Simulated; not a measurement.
# Sr2Ga2H2Si2, r2SCAN: a self-consistent calculation at fixed positions

Program: an electronic-structure code (development build), plane waves with its own PAW datasets. The cell is a slab in vacuum. It was generated, and needn't be a real material.

## Input

Lengths are in Å, energies in eV and positions fractional. Keys for the starting density, mixing and convergence are left out.

```yaml
crystal:
  lattice:
    - [6.719471, 0.0, 0.0]
    - [-2.399216, 6.189307, 0.0]
    - [0.0, 0.0, 20.72717392]
  atoms:
    - { symbol: Sr, position: [0.856754, 0.095436, 0.43569559] }
    - { symbol: Sr, position: [0.474286, 0.581224, 0.52965409] }
    - { symbol: Ga, position: [0.335565, 0.030224, 0.47753158] }
    - { symbol: Ga, position: [0.862837, 0.428617, 0.58991033] }
    - { symbol: H, position: [0.590803, 0.699895, 0.41008967] }
    - { symbol: H, position: [0.209861, 0.178116, 0.52648726] }
    - { symbol: Si, position: [0.044981, 0.672257, 0.47611205] }
    - { symbol: Si, position: [0.622246, 0.059625, 0.5605158] }
kpoints:
  mp_grid: { grid: [3, 3, 1], shift: [0.0, 0.0, 0.0] }
magnetization:
  spin_polarized: false
scf:
  occupations: { method: cold, width: 0.2425 }
  lower_state_search: "off"
hamiltonian:
  pseudopotentials: { kind: paw }
  xc: r2scan
efield:
  axis: 3
  dipole_correction: true
  amplitude: -0.017
basis:
  ecutwfc: 500
```

## Result

- Free energy: -15997.4542 eV per cell, -1999.6818 eV per atom (its zero depends on the PAW datasets)
- Energy extrapolated to zero smearing: -15997.4438 eV per cell
- Valence electrons: 56
- k-points at the start of the run: 5
- Spin: not polarised

Electrons near each atom are the smooth valence density's integral over a sphere (radii in Å: Sr 1.40, Ga 1.40, H 0.66, Si 1.40). The spheres may overlap, only waves up to 11 Å⁻¹ are summed, and the values aren't ionic charges.

| Atom | Electrons |
|---|---|
| Sr 1 | 7.95 |
| Sr 2 | 7.97 |
| Ga 3 | 12.00 |
| Ga 4 | 11.75 |
| H 5 | 0.58 |
| H 6 | 0.61 |
| Si 7 | 2.91 |
| Si 8 | 3.12 |

Long-wave Fourier components of the smooth valence density, as the integral over the cell of the density times exp(-iG·r), in electrons:

| h k l | d, Å | Re | Im |
|---|---|---|---|
| 0 0 1 | 20.727 | -51.6 | 3.59 |
| 0 0 2 | 10.364 | 39.7 | -5.41 |
| 0 0 3 | 6.909 | -24.4 | 4.55 |
| 1 0 0 | 6.265 | -1.27 | 4.58 |
| 0 1 0 | 6.189 | 2.14 | -5.91 |
| 1 0 1 | 5.997 | -1.71 | -1.47 |
| 1 0 -1 | 5.997 | 6.33 | -3.65 |
| 0 1 1 | 5.931 | -1.45 | -4.26 |
| 0 1 -1 | 5.931 | -4.72 | 14.2 |
| 1 -1 0 | 5.510 | -10.8 | -3.91 |
| 1 0 2 | 5.362 | 1.71 | -4.07 |
| 1 0 -2 | 5.362 | -11.8 | -1.32 |
| 1 -1 1 | 5.325 | 11.8 | -1.24 |
| 1 -1 -1 | 5.325 | 6.51 | 9.04 |

This state isn't known to be the ground state.
